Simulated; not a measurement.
# Cl2F2H2, a composed functional: a self-consistent calculation at fixed positions

Program: an electronic-structure code (development build), plane waves with its own PAW datasets. The cell is a known structure type with other elements put in, at an estimated volume. It was generated, and needn't be a real material.

## Input

Lengths are in Å, energies in eV and positions fractional. Keys for the starting density, mixing and convergence are left out.

```yaml
crystal:
  lattice:
    - [3.712772, 0.0, 0.0]
    - [0.0, 3.712772, 0.0]
    - [0.0, 0.0, 6.094065]
  atoms:
    - { symbol: Cl, position: [0.25, 0.25, 0.6491] }
    - { symbol: Cl, position: [0.75, 0.75, 0.3509] }
    - { symbol: F, position: [0.75, 0.25, 0.0] }
    - { symbol: F, position: [0.25, 0.75, 0.0] }
    - { symbol: H, position: [0.25, 0.25, 0.20445] }
    - { symbol: H, position: [0.75, 0.75, 0.79555] }
kpoints:
  mp_grid: { grid: [3, 3, 2], shift: [0, 0, 0] }
magnetization:
  spin_polarized: false
scf:
  occupations: { method: fermi_dirac }
hamiltonian:
  pseudopotentials: { kind: paw }
  xc:
    exchange: hjs_pbesol
    correlation: pbesol
    exx: { coeff: 0.256, omega: 0.241 }
basis:
  ecutwfc: 420
```

## Result

The hybrid ran on the mesh above. Its free energy and density were then corrected to a 5×5×3 mesh, by adding the change that a PBEsol run showed between the two meshes.

- Free energy: -3758.3412 eV per cell, -626.3902 eV per atom (its zero depends on the PAW datasets)
- Valence electrons: 30
- k-points at the start of the run: 6
- Spin: not polarised

Electrons near each atom are the smooth valence density's integral over a sphere (radii in Å: Cl 1.28, F 0.96, H 0.66). The spheres may overlap, only waves up to 11 Å⁻¹ are summed, and the values aren't ionic charges.

| Atom | Electrons |
|---|---|
| Cl 1 | 5.83 |
| Cl 2 | 5.83 |
| F 3 | 6.51 |
| F 4 | 6.51 |
| H 5 | 0.19 |
| H 6 | 0.19 |

Long-wave Fourier components of the smooth valence density, as its integral over the cell times exp(-iG·r), in electrons:

| h k l | d, Å | Re | Im |
|---|---|---|---|
| 0 0 1 | 6.094 | 6.83 | 0.00 |
| 0 1 1 | 3.171 | 5.21 | 0.00 |
| 0 1 -1 | 3.171 | -5.21 | 0.00 |
| 1 0 1 | 3.171 | 5.21 | 0.00 |
| 1 0 -1 | 3.171 | -5.21 | 0.00 |
| 0 0 2 | 3.047 | 8.53 | 0.00 |
| 1 1 0 | 2.625 | 4.25 | 0.00 |
| 1 -1 0 | 2.625 | -4.25 | 0.00 |
| 1 1 1 | 2.411 | 11.9 | 0.00 |
| 1 1 -1 | 2.411 | 11.9 | 0.00 |
| 1 -1 1 | 2.411 | -11.9 | 0.00 |
| 1 -1 -1 | 2.411 | -11.9 | 0.00 |
| 0 1 2 | 2.355 | -4.42 | 0.00 |
| 0 1 -2 | 2.355 | 4.42 | 0.00 |

This state isn't known to be the ground state.
